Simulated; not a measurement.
# NaBiCs2Cl6, a composed functional: a self-consistent calculation at fixed positions

Program: an electronic-structure code (development build), plane waves with its own PAW datasets. The cell is a slab in vacuum. It was generated, and needn't be a real material.

## Input

Lengths are in Å, energies in eV and positions fractional. Keys for the starting density, mixing and convergence are left out.

```yaml
crystal:
  lattice:
    - [7.755326, 0.0, 0.0]
    - [3.888127, -6.729498, 0.0]
    - [0.0, 0.0, 22.19548793]
  atoms:
    - { symbol: Na, position: [0.082597, 0.99436, 0.38296072] }
    - { symbol: Bi, position: [0.718991, 0.683517, 0.52596969] }
    - { symbol: Cs, position: [0.36889, 0.424934, 0.47957872] }
    - { symbol: Cs, position: [0.954696, 0.055187, 0.61703928] }
    - { symbol: Cl, position: [0.611499, 0.539683, 0.60548105] }
    - { symbol: Cl, position: [0.345565, 0.88177, 0.47738746] }
    - { symbol: Cl, position: [0.91141, 0.769918, 0.46484609] }
    - { symbol: Cl, position: [0.058743, 0.525191, 0.60305697] }
    - { symbol: Cl, position: [0.847265, 0.390962, 0.47876205] }
    - { symbol: Cl, position: [0.554395, 0.015859, 0.60654923] }
kpoints:
  mp_grid: { grid: [3, 3, 1], shift: [0.0, 0.5, 0.0] }
magnetization:
  spin_polarized: false
scf:
  occupations: { method: fermi_dirac }
  lower_state_search: "off"
hamiltonian:
  pseudopotentials: { kind: paw }
  xc: { exchange: { pbe: 0.82, slater: 0.18 }, correlation: pbesol }
efield:
  axis: 3
  dipole_correction: true
  amplitude: -0.294
basis:
  ecutwfc: 420
```

## Result

- Free energy: -31550.2374 eV per cell, -3155.0237 eV per atom (its zero depends on the PAW datasets)
- Energy extrapolated to zero smearing: -31550.2349 eV per cell
- Valence electrons: 84
- k-points at the start of the run: 5
- Spin: not polarised

Electrons near each atom are the smooth valence density's integral over a sphere (radii in Å: Na 1.40, Bi 1.40, Cs 1.40, Cl 1.28). The spheres may overlap, only waves up to 11 Å⁻¹ are summed, and the values aren't ionic charges.

| Atom | Electrons |
|---|---|
| Na 1 | 8.11 |
| Bi 2 | 12.99 |
| Cs 3 | 6.67 |
| Cs 4 | 6.67 |
| Cl 5 | 6.26 |
| Cl 6 | 6.19 |
| Cl 7 | 6.33 |
| Cl 8 | 6.15 |
| Cl 9 | 6.38 |
| Cl 10 | 6.17 |

Long-wave Fourier components of the smooth valence density, as the integral over the cell of the density times exp(-iG·r), in electrons:

| h k l | d, Å | Re | Im |
|---|---|---|---|
| 0 0 1 | 22.195 | -73.4 | 10.9 |
| 0 0 2 | 11.098 | 47.1 | -15.3 |
| 0 0 3 | 7.399 | -18.2 | 11.1 |
| 0 1 0 | 6.729 | -2.26 | 14.9 |
| 1 1 0 | 6.724 | -3.45 | -10.7 |
| 1 0 0 | 6.715 | 6.78 | 12.4 |
| 0 1 1 | 6.440 | 4.34 | -19.4 |
| 0 1 -1 | 6.440 | 4.69 | -9.70 |
| 1 1 1 | 6.435 | 3.99 | 3.42 |
| 1 1 -1 | 6.435 | 6.28 | 16.0 |
| 1 0 1 | 6.427 | -12.6 | -16.0 |
| 1 0 -1 | 6.427 | 3.82 | -7.37 |
| 0 1 2 | 5.754 | -8.94 | 21.2 |
| 0 1 -2 | 5.754 | -10.5 | 5.69 |

This state isn't known to be the ground state.
